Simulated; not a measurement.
# La2GeSnO6, RPBE: a self-consistent calculation at fixed positions

Program: an electronic-structure code (development build), plane waves with its own PAW datasets. The cell is a known structure type with other elements put in, at an estimated volume. It was generated, and needn't be a real material.

## Input

Lengths are in Å, energies in eV and positions fractional. Keys for the starting density, mixing and convergence are left out.

```yaml
crystal:
  lattice:
    - [2.864141, 1.653611, 4.617094]
    - [-2.864141, 1.653611, 4.617094]
    - [0.0, -3.307222, 4.617094]
  atoms:
    - { symbol: La, position: [0.752, 0.752, 0.752] }
    - { symbol: Ge, position: [0.503, 0.503, 0.503] }
    - { symbol: Sn, position: [0.0, 0.0, 0.0] }
    - { symbol: O, position: [0.69, 0.255, 0.789] }
    - { symbol: O, position: [0.789, 0.69, 0.255] }
    - { symbol: O, position: [0.255, 0.789, 0.69] }
    - { symbol: O, position: [0.208, 0.324, 0.735] }
    - { symbol: O, position: [0.735, 0.208, 0.324] }
    - { symbol: O, position: [0.324, 0.735, 0.208] }
    - { symbol: La, position: [0.248, 0.248, 0.248] }
kpoints:
  mp_grid: { grid: [4, 4, 4], shift: [0.0, 0.0, 0.0] }
magnetization:
  spin_polarized: false
scf:
  occupations: { method: fermi_dirac }
  lower_state_search: "off"
hamiltonian:
  pseudopotentials: { kind: paw }
  xc: rpbe
basis:
  ecutwfc: 420
```

## Result

- Free energy: -26274.0090 eV per cell, -2627.4009 eV per atom (its zero depends on the PAW datasets)
- Energy extrapolated to zero smearing: -26273.9263 eV per cell
- Valence electrons: 86
- k-points at the start of the run: 14
- Spin: not polarised

Electrons near each atom are the smooth valence density's integral over a sphere (radii in Å: La 1.40, Ge 1.40, Sn 1.40, O 0.95). The spheres may overlap, only waves up to 11 Å⁻¹ are summed, and the values aren't ionic charges.

| Atom | Electrons |
|---|---|
| La 1 | 8.15 |
| Ge 2 | 14.17 |
| Sn 3 | 12.64 |
| O 4 | 5.74 |
| O 5 | 5.74 |
| O 6 | 5.74 |
| O 7 | 5.72 |
| O 8 | 5.72 |
| O 9 | 5.72 |
| La 10 | 8.13 |

Long-wave Fourier components of the smooth valence density, as its integral over the cell times exp(-iG·r), in electrons:

| h k l | d, Å | Re | Im |
|---|---|---|---|
| 1 0 0 | 4.670 | -2.97 | 0.41 |
| 0 1 0 | 4.670 | -2.97 | 0.41 |
| 0 0 1 | 4.670 | -2.97 | 0.41 |
| 1 1 1 | 4.617 | -4.66 | 0.61 |
| 1 0 1 | 4.033 | 18.3 | 0.22 |
| 0 1 1 | 4.033 | 18.3 | 0.22 |
| 1 1 0 | 4.033 | 18.3 | 0.22 |
| 1 -1 0 | 2.864 | 15.0 | 0.77 |
| 0 1 -1 | 2.864 | 15.0 | 0.77 |
| 1 0 -1 | 2.864 | 15.0 | -0.77 |
| 2 1 1 | 2.840 | 16.9 | -0.17 |
| 1 1 2 | 2.840 | 16.9 | -0.17 |
| 1 2 1 | 2.840 | 16.9 | -0.17 |
| 1 -1 1 | 2.442 | -0.64 | -0.50 |

This state isn't known to be the ground state.
